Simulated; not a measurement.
# Na2Al2H8, PBE: a self-consistent calculation at fixed positions

Program: an electronic-structure code (development build), plane waves with its own PAW datasets. The cell is strained, with displaced atoms. It was generated, and needn't be a real material.

## Input

Lengths are in Å, energies in eV and positions fractional. Keys for the starting density, mixing and convergence are left out.

```yaml
crystal:
  lattice:
    - [-0.001239, 4.893676, 0.036406]
    - [4.853, -0.001239, -0.001806]
    - [2.427854, 2.406421, -5.285043]
  atoms:
    - { symbol: Na, position: [0.404949, 0.132964, 0.716308] }
    - { symbol: Na, position: [0.622899, 0.890648, 0.259516] }
    - { symbol: Al, position: [0.89669, 0.627102, 0.741199] }
    - { symbol: Al, position: [0.124485, 0.349603, 0.264422] }
    - { symbol: H, position: [0.613719, 0.316881, 0.917104] }
    - { symbol: H, position: [0.848691, 0.401752, 0.404804] }
    - { symbol: H, position: [0.981059, 0.809137, 0.913236] }
    - { symbol: H, position: [0.250687, 0.139647, 0.442298] }
    - { symbol: H, position: [0.362856, 0.688485, 0.111119] }
    - { symbol: H, position: [0.16897, 0.572096, 0.568235] }
    - { symbol: H, position: [0.046211, 0.211067, 0.066257] }
    - { symbol: H, position: [0.718291, 0.869429, 0.552474] }
kpoints:
  mp_grid: { grid: [4, 4, 4], shift: [0.5, 0.0, 0.5] }
magnetization:
  spin_polarized: false
scf:
  occupations: { method: fermi_dirac }
  lower_state_search: "off"
hamiltonian:
  pseudopotentials: { kind: paw }
  xc: pbe
basis:
  ecutwfc: 420
```

## Result

- Free energy: -4175.1124 eV per cell, -347.9260 eV per atom (its zero depends on the PAW datasets)
- Energy extrapolated to zero smearing: -4175.1124 eV per cell
- Valence electrons: 32
- k-points at the start of the run: 32
- Spin: not polarised

Electrons near each atom are the smooth valence density's integral over a sphere (radii in Å: Na 1.40, Al 1.40, H 0.66). The spheres may overlap, only waves up to 11 Å⁻¹ are summed, and the values aren't ionic charges.

| Atom | Electrons |
|---|---|
| Na 1 | 8.30 |
| Na 2 | 8.31 |
| Al 3 | 2.35 |
| Al 4 | 2.68 |
| H 5 | 0.68 |
| H 6 | 0.80 |
| H 7 | 0.66 |
| H 8 | 0.75 |
| H 9 | 0.68 |
| H 10 | 0.76 |
| H 11 | 0.67 |
| H 12 | 0.68 |

Long-wave Fourier components of the smooth valence density, as the integral over the cell of the density times exp(-iG·r), in electrons:

| h k l | d, Å | Re | Im |
|---|---|---|---|
| 0 0 1 | 5.302 | -2.57 | -0.38 |
| 1 0 0 | 4.468 | -8.31 | 0.58 |
| 1 0 1 | 4.418 | 8.19 | -0.07 |
| 0 1 1 | 4.414 | 6.29 | 0.09 |
| 0 1 0 | 4.412 | 8.64 | -1.11 |
| 1 -1 0 | 3.447 | -1.94 | 0.33 |
| 1 1 1 | 3.445 | 1.21 | -0.03 |
| 1 -1 -1 | 2.904 | -13.7 | 0.61 |
| 1 1 0 | 2.902 | -13.4 | 2.03 |
| 1 0 -1 | 2.886 | -5.82 | 1.11 |
| 1 1 2 | 2.876 | 13.3 | 0.04 |
| 1 -1 1 | 2.875 | 14.9 | 0.55 |
| 0 1 2 | 2.858 | -9.21 | -1.14 |
| 0 1 -1 | 2.856 | -8.70 | 1.39 |

This state isn't known to be the ground state.
